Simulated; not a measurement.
# Co4Sm2B4, PBE: a self-consistent calculation at fixed positions

Program: an electronic-structure code (development build), plane waves with its own PAW datasets. The cell is disordered. It was generated, and needn't be a real material.

## Input

Lengths are in Å, energies in eV and positions fractional. Keys for the starting density, mixing and convergence are left out.

```yaml
crystal:
  lattice:
    - [5.410814, -0.905228, -0.78913]
    - [0.99525, 4.984835, 0.765022]
    - [0.158339, -0.293904, 4.971435]
  atoms:
    - { symbol: Co, position: [0.677385, 0.956801, 0.564723] }
    - { symbol: Co, position: [0.032172, 0.273209, 0.265929] }
    - { symbol: Co, position: [0.67655, 0.125496, 0.026908] }
    - { symbol: Co, position: [0.720673, 0.678579, 0.202486] }
    - { symbol: Sm, position: [0.95617, 0.502463, 0.733703] }
    - { symbol: Sm, position: [0.226842, 0.776144, 0.23561] }
    - { symbol: B, position: [0.331106, 0.136706, 0.542246] }
    - { symbol: B, position: [0.486784, 0.359443, 0.301305] }
    - { symbol: B, position: [0.508878, 0.390587, 0.708997] }
    - { symbol: B, position: [0.105772, 0.968826, 0.746127] }
kpoints:
  mp_grid: { grid: [3, 4, 4], shift: [0.5, 0.0, 0.5] }
magnetization:
  spin_polarized: false
scf:
  occupations: { method: fermi_dirac }
  lower_state_search: "off"
hamiltonian:
  pseudopotentials: { kind: paw }
  xc: pbe
basis:
  ecutwfc: 420
```

## Result

- Free energy: -37604.2661 eV per cell, -3760.4266 eV per atom (its zero depends on the PAW datasets)
- Energy extrapolated to zero smearing: -37603.5303 eV per cell
- Valence electrons: 112
- k-points at the start of the run: 24
- Spin: not polarised

Electrons near each atom are the smooth valence density's integral over a sphere (radii in Å: Co 1.39, Sm 1.40, B 1.15). The spheres may overlap, only waves up to 11 Å⁻¹ are summed, and the values aren't ionic charges.

| Atom | Electrons |
|---|---|
| Co 1 | 16.58 |
| Co 2 | 16.72 |
| Co 3 | 16.70 |
| Co 4 | 16.67 |
| Sm 5 | 13.89 |
| Sm 6 | 13.90 |
| B 7 | 3.05 |
| B 8 | 2.68 |
| B 9 | 2.59 |
| B 10 | 2.57 |

Long-wave Fourier components of the smooth valence density, as its integral over the cell times exp(-iG·r), in electrons:

| h k l | d, Å | Re | Im |
|---|---|---|---|
| 1 0 0 | 5.513 | 8.95 | 26.8 |
| 0 1 0 | 5.115 | 6.59 | 0.05 |
| 0 0 1 | 4.933 | 0.29 | -23.1 |
| 1 0 -1 | 3.880 | 3.01 | 8.26 |
| 1 1 0 | 3.787 | -18.1 | 0.64 |
| 0 1 1 | 3.740 | 1.55 | -4.00 |
| 1 -1 0 | 3.714 | -17.0 | 16.4 |
| 1 0 1 | 3.501 | -5.67 | 2.25 |
| 0 1 -1 | 3.387 | -7.84 | -6.60 |
| 1 -1 -1 | 3.191 | -14.0 | 2.46 |
| 1 1 1 | 3.007 | -5.97 | -3.57 |
| 1 1 -1 | 3.000 | 29.2 | 7.79 |
| 1 -1 1 | 2.784 | -0.60 | -17.7 |
| 2 0 0 | 2.756 | -13.6 | -26.3 |

This state isn't known to be the ground state.
